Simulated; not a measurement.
# S2Pd2, a composed functional: a self-consistent calculation at fixed positions

Program: an electronic-structure code (development build), plane waves with its own PAW datasets. The cell is a known structure type with other elements put in, at an estimated volume. It was generated, and needn't be a real material.

## Input

Lengths are in Å, energies in eV and positions fractional. Keys for the starting density, mixing and convergence are left out.

```yaml
crystal:
  lattice:
    - [1.901979, 3.294321, 0.0]
    - [-1.901979, 3.294321, 0.0]
    - [0.0, 0.0, 5.197486]
  atoms:
    - { symbol: S, position: [0.3333, 0.3334, 0.25] }
    - { symbol: S, position: [0.6666, 0.6667, 0.75] }
    - { symbol: Pd, position: [0.0, 0.0, 0.0] }
    - { symbol: Pd, position: [0.0, 0.0, 0.5] }
kpoints:
  mp_grid: { grid: [4, 4, 2], shift: [0, 0, 0] }
magnetization:
  spin_polarized: false
scf:
  occupations: { method: fermi_dirac }
hamiltonian:
  pseudopotentials: { kind: paw }
  xc: { preset: r2scan0, exx: 0.245 }
basis:
  ecutwfc: 500
```

## Result

The hybrid ran on the mesh above. Its free energy and density were then corrected to a 6×6×4 mesh, by adding the change that an r2SCAN run showed between the two meshes.

- Free energy: -15780.4108 eV per cell, -3945.1027 eV per atom (its zero depends on the PAW datasets)
- Valence electrons: 48
- k-points at the start of the run: 14
- Spin: not polarised

Electrons near each atom are the smooth valence density's integral over a sphere (radii in Å: S 1.32, Pd 1.40). The spheres may overlap, only waves up to 11 Å⁻¹ are summed, and the values aren't ionic charges.

| Atom | Electrons |
|---|---|
| S 1 | 5.28 |
| S 2 | 5.28 |
| Pd 3 | 17.44 |
| Pd 4 | 17.44 |

Long-wave Fourier components of the smooth valence density, as the integral over the cell of the density times exp(-iG·r), in electrons:

| h k l | d, Å | Re | Im |
|---|---|---|---|
| 0 1 0 | 3.294 | 22.0 | 0.00 |
| 1 0 0 | 3.294 | 22.0 | 0.00 |
| 1 1 0 | 3.294 | 22.0 | 0.00 |
| 0 1 1 | 2.783 | -3.82 | 0.00 |
| 0 1 -1 | 2.783 | 3.82 | 0.00 |
| 1 0 1 | 2.783 | -3.82 | 0.00 |
| 1 0 -1 | 2.783 | 3.82 | 0.00 |
| 1 1 1 | 2.783 | 3.80 | 0.00 |
| 1 1 -1 | 2.783 | -3.80 | 0.00 |
| 0 0 2 | 2.599 | 16.8 | 0.00 |
| 0 1 2 | 2.040 | 16.1 | 0.00 |
| 0 1 -2 | 2.040 | 16.1 | 0.00 |
| 1 0 2 | 2.040 | 16.1 | 0.00 |
| 1 0 -2 | 2.040 | 16.1 | 0.00 |

This state isn't known to be the ground state.
